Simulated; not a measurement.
# O12Fe4Ge4, PBE +U: a self-consistent calculation at fixed positions

Program: an electronic-structure code (development build), plane waves with its own PAW datasets. The cell is a known structure type with other elements put in, at an estimated volume. It was generated, and needn't be a real material.

## Input

Lengths are in Å, energies in eV and positions fractional. Keys for the starting density, mixing and convergence are left out.

```yaml
crystal:
  lattice:
    - [0.0, 5.32599452, 0.0]
    - [-1.53748419, 2.66299726, 11.18415253]
    - [1.53748419, 2.66299726, 11.18415253]
  atoms:
    - { symbol: O, position: [0.2903, 0.0431, 0.043] }
    - { symbol: O, position: [0.7903, 0.5431, 0.543] }
    - { symbol: O, position: [0.3736, 0.2931, 0.293] }
    - { symbol: O, position: [0.8736, 0.7931, 0.793] }
    - { symbol: O, position: [0.1264, 0.207, 0.2069] }
    - { symbol: O, position: [0.6264, 0.707, 0.7069] }
    - { symbol: O, position: [0.20975, 0.45695, 0.45695] }
    - { symbol: O, position: [0.70975, 0.95695, 0.95695] }
    - { symbol: O, position: [0.375, 0.625, 0.625] }
    - { symbol: O, position: [0.875, 0.125, 0.125] }
    - { symbol: O, position: [0.125, 0.875, 0.875] }
    - { symbol: O, position: [0.625, 0.375, 0.375] }
    - { symbol: Fe, position: [0.20835, 0.12505, 0.12495], spin: 4.0 }
    - { symbol: Fe, position: [0.70835, 0.62505, 0.62495], spin: 4.0 }
    - { symbol: Fe, position: [0.29165, 0.37505, 0.37495], spin: 4.0 }
    - { symbol: Fe, position: [0.79165, 0.87505, 0.87495], spin: -4.0 }
    - { symbol: Ge, position: [0.0, 0.0, 0.0] }
    - { symbol: Ge, position: [0.5, 0.5, 0.5] }
    - { symbol: Ge, position: [0.25, 0.75, 0.75] }
    - { symbol: Ge, position: [0.75, 0.25, 0.25] }
kpoints:
  mp_grid: { grid: [4, 6, 6], shift: [0.0, 0.0, 0.0] }
magnetization:
  spin_polarized: true
scf:
  occupations: { method: fermi_dirac, width: 0.0229 }
hamiltonian:
  pseudopotentials: { kind: paw }
  xc: pbe
  hubbard:
    projectors: all-electron-ortho-atomic
    sites: [{ species: Fe, l: d, u_eff: 4.17 }]
basis:
  ecutwfc: 420
```

## Result

- Free energy: -41889.1373 eV per cell, -2094.4569 eV per atom (its zero depends on the PAW datasets)
- Energy extrapolated to zero smearing: -41889.1362 eV per cell
- Valence electrons: 192
- k-points at the start of the run: 76
- Spin: collinear
- Total spin moment of the cell: about 3.4 μB

Electrons near each atom are the smooth valence density's integral over a sphere (radii in Å: O 0.95, Fe 1.40, Ge 1.40). The spheres may overlap, only waves up to 11 Å⁻¹ are summed, and the values aren't ionic charges. The spin moments are the program's own, from other spheres that don't overlap.

| Atom | Electrons | Spin moment, μB |
|---|---|---|
| O 1 | 5.81 | -0.03 |
| O 2 | 5.81 | -0.02 |
| O 3 | 5.80 | -0.02 |
| O 4 | 5.80 | 0.00 |
| O 5 | 5.81 | -0.02 |
| O 6 | 5.81 | -0.03 |
| O 7 | 5.80 | -0.02 |
| O 8 | 5.80 | 0.00 |
| O 9 | 5.92 | 0.02 |
| O 10 | 5.92 | 0.02 |
| O 11 | 5.92 | 0.01 |
| O 12 | 5.92 | -0.01 |
| Fe 13 | 17.83 | 1.49 |
| Fe 14 | 17.83 | 1.49 |
| Fe 15 | 17.85 | 1.44 |
| Fe 16 | 17.85 | -1.45 |
| Ge 17 | 13.60 | -0.02 |
| Ge 18 | 13.60 | 0.00 |
| Ge 19 | 13.60 | -0.02 |
| Ge 20 | 13.60 | 0.00 |

Long-wave Fourier components of the smooth valence density, as its integral over the cell times exp(-iG·r), in electrons:

| h k l | d, Å | Re | Im |
|---|---|---|---|
| 0 1 1 | 11.184 | 0.00 | 0.03 |
| 0 2 2 | 5.592 | -10.1 | 0.00 |
| 0 3 3 | 3.728 | 0.00 | -0.07 |
| 0 4 4 | 2.796 | 78.4 | 0.00 |
| 1 0 1 | 2.663 | 14.8 | -0.05 |
| 1 1 0 | 2.663 | 14.8 | -0.03 |
| 2 1 1 | 2.663 | 14.8 | 0.03 |
| 1 1 2 | 2.591 | -50.5 | -0.02 |
| 1 0 -1 | 2.591 | 50.5 | -0.01 |
| 1 -1 0 | 2.591 | 50.5 | 0.02 |
| 1 2 1 | 2.591 | -50.5 | 0.01 |
| 2 0 0 | 2.591 | -50.5 | 0.02 |
| 2 2 2 | 2.591 | 50.5 | -0.02 |
| 1 2 3 | 2.404 | 30.9 | 0.04 |

This state isn't known to be the ground state.
